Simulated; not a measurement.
# LuNaS2, a composed functional: a self-consistent calculation at fixed positions

Program: an electronic-structure code (development build), plane waves with its own PAW datasets. The cell matches entry 2019541 of the Crystallography Open Database, at 1.029 times its volume per atom.

## Input

Lengths are in Å, energies in eV and positions fractional. Keys for the starting density, mixing and convergence are left out.

```yaml
crystal:
  lattice:
    - [1.96430822, 1.13409784, 6.68080869]
    - [-1.96430822, 1.13409784, 6.68080869]
    - [0.0, -2.26818557, 6.68080869]
  atoms:
    - { symbol: Lu, position: [0.5, 0.5, 0.5] }
    - { symbol: Na, position: [0.0, 0.0, 0.0] }
    - { symbol: S, position: [0.24146, 0.24146, 0.24146] }
    - { symbol: S, position: [0.75854, 0.75854, 0.75854] }
kpoints:
  mp_grid: { grid: [5, 5, 5], shift: [0.0, 0.0, 0.0] }
magnetization:
  spin_polarized: false
scf:
  occupations: { method: methfessel_paxton, width: 0.062 }
  lower_state_search: "off"
hamiltonian:
  pseudopotentials: { kind: paw }
  xc: { exchange: r2scan, correlation: pbesol }
basis:
  ecutwfc: 500
```

## Result

- Free energy: -18071.9306 eV per cell, -4517.9827 eV per atom (its zero depends on the PAW datasets)
- Energy extrapolated to zero smearing: -18071.9306 eV per cell
- Valence electrons: 46
- k-points at the start of the run: 19
- Spin: not polarised

Electrons near each atom are the smooth valence density's integral over a sphere (radii in Å: Lu 1.40, Na 1.40, S 1.32). The spheres may overlap, only waves up to 11 Å⁻¹ are summed, and the values aren't ionic charges.

| Atom | Electrons |
|---|---|
| Lu 1 | 22.77 |
| Na 2 | 8.23 |
| S 3 | 5.46 |
| S 4 | 5.46 |

Long-wave Fourier components of the smooth valence density, as its integral over the cell times exp(-iG·r), in electrons:

| h k l | d, Å | Re | Im |
|---|---|---|---|
| 1 1 1 | 6.681 | -16.1 | 0.00 |
| 0 1 0 | 3.354 | -10.9 | 0.00 |
| 1 0 0 | 3.354 | -10.9 | 0.00 |
| 0 0 1 | 3.354 | -10.9 | 0.00 |
| 2 2 2 | 3.340 | 19.0 | 0.00 |
| 1 1 0 | 3.222 | 18.6 | 0.00 |
| 0 1 1 | 3.222 | 18.6 | 0.00 |
| 1 0 1 | 3.222 | 18.6 | 0.00 |
| 1 2 1 | 2.815 | 27.7 | 0.00 |
| 2 1 1 | 2.815 | 27.7 | 0.00 |
| 1 1 2 | 2.815 | 27.7 | 0.00 |
| 2 2 1 | 2.594 | -8.32 | 0.00 |
| 1 2 2 | 2.594 | -8.32 | 0.00 |
| 2 1 2 | 2.594 | -8.32 | 0.00 |

This state isn't known to be the ground state.
